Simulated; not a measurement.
# Ni3Ta, PBE: a self-consistent calculation at fixed positions

Program: an electronic-structure code (development build), plane waves with its own PAW datasets. The cell is a slab in vacuum. It was generated, and needn't be a real material.

## Input

Lengths are in Å, energies in eV and positions fractional. Keys for the starting density, mixing and convergence are left out.

```yaml
crystal:
  lattice:
    - [4.392242, 0.0, 0.0]
    - [1.400385, -3.221869, 0.0]
    - [0.0, 0.0, 14.409458]
  atoms:
    - { symbol: Ni, position: [0.646528, 0.159992, 0.088642], spin: 0.09 }
    - { symbol: Ni, position: [0.839015, 0.550847, 0.183877], spin: 0.09 }
    - { symbol: Ta, position: [0.22272, 0.882545, 0.146363] }
    - { symbol: Ni, position: [0.063852, 0.466452, 0.030127], spin: -0.09 }
kpoints:
  mp_grid: { grid: [5, 6, 1], shift: [0.0, 0.5, 0.0] }
magnetization:
  spin_polarized: true
scf:
  occupations: { method: gaussian, width: 0.0536 }
hamiltonian:
  pseudopotentials: { kind: paw }
  xc: pbe
basis:
  ecutwfc: 420
```

## Result

- Free energy: -27447.6716 eV per cell, -6861.9179 eV per atom (its zero depends on the PAW datasets)
- Energy extrapolated to zero smearing: -27447.6674 eV per cell
- Valence electrons: 67
- k-points at the start of the run: 15
- Spin: collinear
- Total spin moment of the cell: about -0.8 μB

Electrons near each atom are the smooth valence density's integral over a sphere (radii in Å: Ni 1.38, Ta 1.40). The spheres may overlap, only waves up to 11 Å⁻¹ are summed, and the values aren't ionic charges. The spin moments are the program's own, from other spheres that don't overlap.

| Atom | Electrons | Spin moment, μB |
|---|---|---|
| Ni 1 | 17.93 | -0.06 |
| Ni 2 | 17.99 | -0.17 |
| Ta 3 | 11.39 | -0.02 |
| Ni 4 | 17.60 | -0.34 |

Long-wave Fourier components of the smooth valence density, as its integral over the cell times exp(-iG·r), in electrons:

| h k l | d, Å | Re | Im |
|---|---|---|---|
| 0 0 1 | 14.409 | 47.3 | -38.9 |
| 0 0 2 | 7.205 | 8.88 | -45.1 |
| 0 0 3 | 4.803 | -12.3 | -23.2 |
| 1 0 0 | 4.028 | 14.3 | 10.7 |
| 1 0 1 | 3.880 | 20.3 | -1.72 |
| 1 0 -1 | 3.880 | -0.53 | 10.9 |
| 0 0 4 | 3.602 | -6.68 | -3.21 |
| 1 0 2 | 3.516 | 13.0 | -10.7 |
| 1 0 -2 | 3.516 | -7.19 | -2.42 |
| 0 1 0 | 3.222 | -14.3 | -5.75 |
| 1 1 0 | 3.219 | -14.1 | 2.64 |
| 0 1 1 | 3.144 | -8.45 | -1.54 |
| 0 1 -1 | 3.144 | -9.99 | -14.9 |
| 1 1 1 | 3.141 | -14.2 | 13.0 |

This state isn't known to be the ground state.
